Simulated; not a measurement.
# HoS2Rb, LDA with spin-orbit coupling: a self-consistent calculation at fixed positions

Program: an electronic-structure code (development build), plane waves with its own PAW datasets. The cell is strained, with displaced atoms. It was generated, and needn't be a real material.

## Input

Lengths are in Å, energies in eV and positions fractional. Keys for the starting density, mixing and convergence are left out.

```yaml
crystal:
  lattice:
    - [2.076589, 3.529245, 0.000845]
    - [-1.977162, 3.471841, 0.043762]
    - [-0.114094, -2.285117, 7.737177]
  atoms:
    - { symbol: Ho, position: [0.596649, 0.438468, 0.526891], spin: 4, spin_axis: [-0.01414, -0.28322, 0.95895] }
    - { symbol: S, position: [0.200762, 0.225974, 0.698094] }
    - { symbol: S, position: [0.856471, 0.633754, 0.301273] }
    - { symbol: Rb, position: [0.026085, 0.033314, 0.018228] }
kpoints:
  mp_grid: { grid: [5, 5, 3], shift: [0.5, 0.5, 0.5] }
magnetization:
  noncollinear: true
  spin_orbit: true
scf:
  occupations: { method: fermi_dirac }
hamiltonian:
  pseudopotentials: { kind: paw_fr }
  xc: lda
basis:
  ecutwfc: 420
```

## Result

- Free energy: -16028.8416 eV per cell, -4007.2104 eV per atom (its zero depends on the PAW datasets)
- Energy extrapolated to zero smearing: -16028.7416 eV per cell
- Valence electrons: 42
- k-points at the start of the run: 75
- Spin: spinor wavefunctions
- Total spin moment of the cell: about (-2.7, -1.9, -1.9) μB

Electrons near each atom are the smooth valence density's integral over a sphere (radii in Å: Ho 1.40, S 1.32, Rb 1.40). The spheres may overlap, only waves up to 11 Å⁻¹ are summed, and the values aren't ionic charges. The spin moments are the program's own, under a smooth weight round each atom that overlaps its neighbours', so an atom can show some of a neighbour's spin and they needn't add up to the total.

| Atom | Electrons | Spin moment (x, y, z), μB |
|---|---|---|
| Ho 1 | 18.91 | -2.49, -1.74, -1.75 |
| S 2 | 5.43 | -0.05, -0.03, -0.03 |
| S 3 | 5.27 | -0.05, -0.04, -0.04 |
| Rb 4 | 7.49 | 0.00, 0.00, 0.00 |

Long-wave Fourier components of the smooth valence density, as its integral over the cell times exp(-iG·r), in electrons:

| h k l | d, Å | Re | Im |
|---|---|---|---|
| 0 0 1 | 7.750 | -14.7 | 2.29 |
| 0 0 2 | 3.875 | 13.9 | -6.41 |
| 1 0 0 | 3.504 | -4.01 | 7.06 |
| 1 1 -1 | 3.454 | -9.10 | -0.26 |
| 0 1 0 | 3.438 | -10.5 | -7.36 |
| 1 0 -1 | 3.407 | 11.7 | -5.32 |
| 1 1 0 | 3.363 | 12.5 | -6.56 |
| 0 1 -1 | 3.297 | 12.2 | 4.97 |
| 1 0 1 | 3.014 | 17.3 | -11.2 |
| 0 1 1 | 3.009 | 22.1 | 3.93 |
| 1 1 -2 | 2.981 | 22.0 | 2.18 |
| 1 0 -2 | 2.839 | -7.88 | 3.59 |
| 1 1 1 | 2.814 | -6.24 | 3.77 |
| 0 1 -2 | 2.746 | -2.52 | -6.80 |

This state isn't known to be the ground state. An open f shell has many self-consistent states, and a run often ends in a higher one.
